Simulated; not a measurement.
# In2Bi2Zn2, r2SCAN: a self-consistent calculation at fixed positions

Program: an electronic-structure code (development build), plane waves with its own PAW datasets. The cell is a known structure type with other elements put in, then strained and with its atoms displaced. It was generated, and needn't be a real material.

## Input

Lengths are in Å, energies in eV and positions fractional. Keys for the starting density, mixing and convergence are left out.

```yaml
crystal:
  lattice:
    - [2.273065, 3.996796, 0.007044]
    - [-2.293744, 4.008736, 0.046318]
    - [-0.082266, 0.064535, 9.671747]
  atoms:
    - { symbol: In, position: [0.387776, 0.273968, 0.266893] }
    - { symbol: In, position: [0.6129, 0.708949, 0.763421] }
    - { symbol: Bi, position: [0.984271, 0.991502, 0.002577] }
    - { symbol: Bi, position: [0.993996, 0.950765, 0.483373] }
    - { symbol: Zn, position: [0.339564, 0.270026, 0.759238] }
    - { symbol: Zn, position: [0.570971, 0.737588, 0.251661] }
kpoints:
  mp_grid: { grid: [5, 5, 2], shift: [0.5, 0.0, 0.0] }
magnetization:
  spin_polarized: false
scf:
  occupations: { method: fermi_dirac, width: 0.0684 }
  lower_state_search: "off"
hamiltonian:
  pseudopotentials: { kind: paw }
  xc: r2scan
basis:
  ecutwfc: 500
```

## Result

- Free energy: -42693.7267 eV per cell, -7115.6211 eV per atom (its zero depends on the PAW datasets)
- Energy extrapolated to zero smearing: -42693.7084 eV per cell
- Valence electrons: 80
- k-points at the start of the run: 26
- Spin: not polarised

Electrons near each atom are the smooth valence density's integral over a sphere (radii in Å: In 1.40, Bi 1.40, Zn 1.40). The spheres may overlap, only waves up to 11 Å⁻¹ are summed, and the values aren't ionic charges.

| Atom | Electrons |
|---|---|
| In 1 | 11.60 |
| In 2 | 11.51 |
| Bi 3 | 12.65 |
| Bi 4 | 12.69 |
| Zn 5 | 11.23 |
| Zn 6 | 11.33 |

Long-wave Fourier components of the smooth valence density, as its integral over the cell times exp(-iG·r), in electrons:

| h k l | d, Å | Re | Im |
|---|---|---|---|
| 0 0 1 | 9.670 | 0.35 | -1.67 |
| 0 0 2 | 4.835 | -18.1 | 7.26 |
| 1 1 0 | 4.003 | -0.30 | 1.66 |
| 0 1 0 | 3.975 | 14.0 | 3.45 |
| 1 0 0 | 3.958 | -7.78 | -2.59 |
| 1 1 1 | 3.716 | 1.47 | -6.97 |
| 0 1 1 | 3.704 | 2.00 | -3.86 |
| 1 1 -1 | 3.681 | -0.86 | 1.31 |
| 1 0 -1 | 3.674 | -0.55 | -1.15 |
| 1 0 1 | 3.652 | 0.47 | 3.49 |
| 0 1 -1 | 3.649 | -1.29 | 1.09 |
| 0 0 3 | 3.223 | -0.33 | -3.04 |
| 1 1 2 | 3.103 | 31.3 | 6.03 |
| 0 1 2 | 3.103 | 21.0 | 3.50 |

This state isn't known to be the ground state.
